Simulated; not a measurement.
# Cu2Ba2Te5Y2, PBE: a self-consistent calculation at fixed positions

Program: an electronic-structure code (development build), plane waves with its own PAW datasets. The cell is a crystal's, with a point defect. It was generated, and needn't be a real material.

## Input

Lengths are in Å, energies in eV and positions fractional. Keys for the starting density, mixing and convergence are left out.

```yaml
crystal:
  lattice:
    - [4.205505, -0.092874, -0.048771]
    - [2.257923, -7.59009, 0.131183]
    - [0.12508, 0.238801, -11.83789]
  atoms:
    - { symbol: Cu, position: [0.457226, 0.084066, 0.74297] }
    - { symbol: Cu, position: [0.542565, 0.928893, 0.246535] }
    - { symbol: Ba, position: [0.745269, 0.506216, 0.748533] }
    - { symbol: Ba, position: [0.246584, 0.495215, 0.245883] }
    - { symbol: Te, position: [0.390063, 0.282643, 0.943232] }
    - { symbol: Te, position: [0.656277, 0.715583, 0.441804] }
    - { symbol: Te, position: [0.381108, 0.262684, 0.56363] }
    - { symbol: "Y", position: [0.970213, 0.015984, 0.996288] }
    - { symbol: "Y", position: [0.992351, 0.008496, 0.497724] }
    - { symbol: Te, position: [0.055477, 0.858904, 0.753901] }
    - { symbol: Te, position: [0.925119, 0.138708, 0.253813] }
kpoints:
  mp_grid: { grid: [5, 3, 2], shift: [0.0, 0.0, 0.5] }
magnetization:
  spin_polarized: false
scf:
  occupations: { method: fermi_dirac, width: 0.0175 }
  lower_state_search: "off"
hamiltonian:
  pseudopotentials: { kind: paw }
  xc: pbe
basis:
  ecutwfc: 420
```

## Result

- Free energy: -67757.4628 eV per cell, -6159.7693 eV per atom (its zero depends on the PAW datasets)
- Energy extrapolated to zero smearing: -67757.4609 eV per cell
- Valence electrons: 160
- k-points at the start of the run: 15
- Spin: not polarised

Electrons near each atom are the smooth valence density's integral over a sphere (radii in Å: Cu 1.40, Ba 1.40, Te 1.40, Y 1.40). The spheres may overlap, only waves up to 11 Å⁻¹ are summed, and the values aren't ionic charges.

| Atom | Electrons |
|---|---|
| Cu 1 | 18.44 |
| Cu 2 | 18.30 |
| Ba 3 | 7.36 |
| Ba 4 | 7.34 |
| Te 5 | 14.23 |
| Te 6 | 14.17 |
| Te 7 | 14.29 |
| Y 8 | 8.78 |
| Y 9 | 8.84 |
| Te 10 | 14.24 |
| Te 11 | 14.26 |

Long-wave Fourier components of the smooth valence density, as its integral over the cell times exp(-iG·r), in electrons:

| h k l | d, Å | Re | Im |
|---|---|---|---|
| 0 0 1 | 11.828 | -14.4 | 5.90 |
| 0 1 0 | 7.534 | 46.0 | -17.0 |
| 0 1 -1 | 6.477 | -9.04 | -11.0 |
| 0 1 1 | 6.238 | 10.5 | -13.2 |
| 0 0 2 | 5.914 | -29.4 | 7.42 |
| 0 1 -2 | 4.749 | -13.5 | -6.13 |
| 0 1 2 | 4.561 | -32.7 | -12.0 |
| 1 1 0 | 4.094 | -18.4 | 14.4 |
| 1 0 0 | 4.003 | -20.5 | -2.61 |
| 0 0 3 | 3.943 | -3.19 | 10.8 |
| 1 1 1 | 3.882 | -8.32 | 7.81 |
| 1 1 -1 | 3.855 | 26.4 | 11.4 |
| 1 0 1 | 3.831 | 22.1 | -11.2 |
| 0 2 0 | 3.767 | 4.22 | -2.06 |

This state isn't known to be the ground state.
